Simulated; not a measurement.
# Au2Pt2Te4, r2SCAN: a self-consistent calculation at fixed positions

Program: an electronic-structure code (development build), plane waves with its own PAW datasets. The cell is a known structure type with other elements put in, at an estimated volume. It was generated, and needn't be a real material.

## Input

Lengths are in Å, energies in eV and positions fractional. Keys for the starting density, mixing and convergence are left out.

```yaml
crystal:
  lattice:
    - [5.078701, 0.0, 0.0]
    - [0.0, 4.379934, 0.0]
    - [0.005144, 0.0, 7.371253]
  atoms:
    - { symbol: Au, position: [0.0, 0.0, 0.0] }
    - { symbol: Au, position: [0.0, 0.0, 0.5] }
    - { symbol: Pt, position: [0.5, 0.5, 0.0] }
    - { symbol: Pt, position: [0.5, 0.5, 0.5] }
    - { symbol: Te, position: [0.6277, 0.0, 0.2509] }
    - { symbol: Te, position: [0.3723, 0.0, 0.7491] }
    - { symbol: Te, position: [0.1089, 0.5, 0.2582] }
    - { symbol: Te, position: [0.8911, 0.5, 0.7418] }
kpoints:
  mp_grid: { grid: [4, 4, 3], shift: [0.5, 0.5, 0.5] }
magnetization:
  spin_polarized: false
scf:
  occupations: { method: cold, width: 0.2243 }
  lower_state_search: "off"
hamiltonian:
  pseudopotentials: { kind: paw }
  xc: r2scan
basis:
  ecutwfc: 500
```

## Result

- Free energy: -79377.1423 eV per cell, -9922.1428 eV per atom (its zero depends on the PAW datasets)
- Energy extrapolated to zero smearing: -79377.1318 eV per cell
- Valence electrons: 138
- k-points at the start of the run: 12
- Spin: not polarised

Electrons near each atom are the smooth valence density's integral over a sphere (radii in Å: Au 1.40, Pt 1.40, Te 1.40). The spheres may overlap, only waves up to 11 Å⁻¹ are summed, and the values aren't ionic charges.

| Atom | Electrons |
|---|---|
| Au 1 | 17.98 |
| Au 2 | 18.03 |
| Pt 3 | 16.97 |
| Pt 4 | 17.04 |
| Te 5 | 14.17 |
| Te 6 | 14.17 |
| Te 7 | 14.17 |
| Te 8 | 14.17 |

Long-wave Fourier components of the smooth valence density, as its integral over the cell times exp(-iG·r), in electrons:

| h k l | d, Å | Re | Im |
|---|---|---|---|
| 0 0 1 | 7.371 | -1.62 | 0.00 |
| 1 0 0 | 5.079 | 3.83 | 0.00 |
| 0 1 0 | 4.380 | 1.71 | 0.00 |
| 1 0 1 | 4.184 | 1.23 | 0.00 |
| 1 0 -1 | 4.181 | -2.89 | 0.00 |
| 0 1 1 | 3.765 | 1.02 | 0.00 |
| 0 1 -1 | 3.765 | 1.02 | 0.00 |
| 0 0 2 | 3.686 | 9.41 | 0.00 |
| 1 1 0 | 3.317 | 19.4 | 0.00 |
| 1 -1 0 | 3.317 | 19.4 | 0.00 |
| 1 1 1 | 3.025 | 26.2 | 0.00 |
| 1 -1 1 | 3.025 | 26.2 | 0.00 |
| 1 1 -1 | 3.024 | -24.5 | 0.00 |
| 1 -1 -1 | 3.024 | -24.5 | 0.00 |

This state isn't known to be the ground state.
